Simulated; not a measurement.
# F6SnCu, PBE with spin-orbit coupling: a self-consistent calculation at fixed positions

Program: an electronic-structure code (development build), plane waves with its own PAW datasets. The cell is strained, with displaced atoms. It was generated, and needn't be a real material.

## Input

Lengths are in Å, energies in eV and positions fractional. Keys for the starting density, mixing and convergence are left out.

```yaml
crystal:
  lattice:
    - [2.932349, 1.51847, 4.303819]
    - [-2.206171, 4.586078, 0.008293]
    - [-2.418345, 1.523965, 4.291243]
  atoms:
    - { symbol: F, position: [0.759143, 0.228414, 0.128155] }
    - { symbol: F, position: [0.249248, 0.762156, 0.849888] }
    - { symbol: F, position: [0.746681, 0.630418, 0.498965] }
    - { symbol: F, position: [0.276798, 0.412137, 0.455252] }
    - { symbol: Sn, position: [0.494424, 0.489178, 0.013437] }
    - { symbol: Cu, position: [0.986461, 0.002217, 0.022059], spin: 1, spin_axis: [-0.46902, 0.29556, 0.83226] }
    - { symbol: F, position: [0.256109, 0.136222, 0.109864] }
    - { symbol: F, position: [0.768277, 0.900528, 0.858057] }
kpoints:
  mp_grid: { grid: [4, 4, 5], shift: [0.0, 0.5, 0.0] }
magnetization:
  noncollinear: true
  spin_orbit: true
scf:
  occupations: { method: cold, width: 0.05 }
hamiltonian:
  pseudopotentials: { kind: paw_fr }
  xc: pbe
basis:
  ecutwfc: 420
```

## Result

- Free energy: -17501.2544 eV per cell, -2187.6568 eV per atom (its zero depends on the PAW datasets)
- Energy extrapolated to zero smearing: -17501.2544 eV per cell
- Valence electrons: 75
- k-points at the start of the run: 80
- Spin: spinor wavefunctions
- Total spin moment of the cell: about (-0.8, 0.5, -0.3) μB

Electrons near each atom are the smooth valence density's integral over a sphere (radii in Å: F 0.96, Sn 1.40, Cu 1.40). The spheres may overlap, only waves up to 11 Å⁻¹ are summed, and the values aren't ionic charges. The spin moments are the program's own, under a smooth weight round each atom that overlaps its neighbours', so an atom can show some of a neighbour's spin and they needn't add up to the total.

| Atom | Electrons | Spin moment (x, y, z), μB |
|---|---|---|
| F 1 | 6.79 | -0.11, 0.07, -0.04 |
| F 2 | 6.70 | -0.07, 0.04, -0.02 |
| F 3 | 6.73 | -0.02, 0.01, -0.01 |
| F 4 | 6.79 | -0.01, 0.01, 0.00 |
| Sn 5 | 12.87 | -0.01, 0.01, 0.00 |
| Cu 6 | 19.28 | -0.61, 0.36, -0.22 |
| F 7 | 6.76 | -0.06, 0.03, -0.02 |
| F 8 | 6.69 | -0.07, 0.04, -0.03 |

Long-wave Fourier components of the smooth valence density, as its integral over the cell times exp(-iG·r), in electrons:

| h k l | d, Å | Re | Im |
|---|---|---|---|
| 1 0 0 | 4.548 | 5.72 | 1.08 |
| 0 1 0 | 4.316 | 7.07 | -0.58 |
| 1 0 1 | 4.292 | 6.88 | -0.22 |
| 0 1 1 | 4.149 | 6.37 | -3.02 |
| 0 0 1 | 3.814 | 29.1 | -3.24 |
| 1 1 1 | 3.737 | 29.1 | 0.34 |
| 1 -1 0 | 3.676 | 29.5 | 2.74 |
| 1 1 0 | 2.773 | 19.3 | 4.30 |
| 2 0 1 | 2.707 | 17.5 | 0.61 |
| 1 -1 -1 | 2.661 | 15.0 | 4.59 |
| 1 -1 1 | 2.633 | 9.24 | -2.68 |
| 1 1 2 | 2.576 | 4.00 | -4.02 |
| 0 2 1 | 2.542 | 5.47 | -1.96 |
| 1 0 -1 | 2.358 | 7.92 | 1.02 |

This state isn't known to be the ground state.
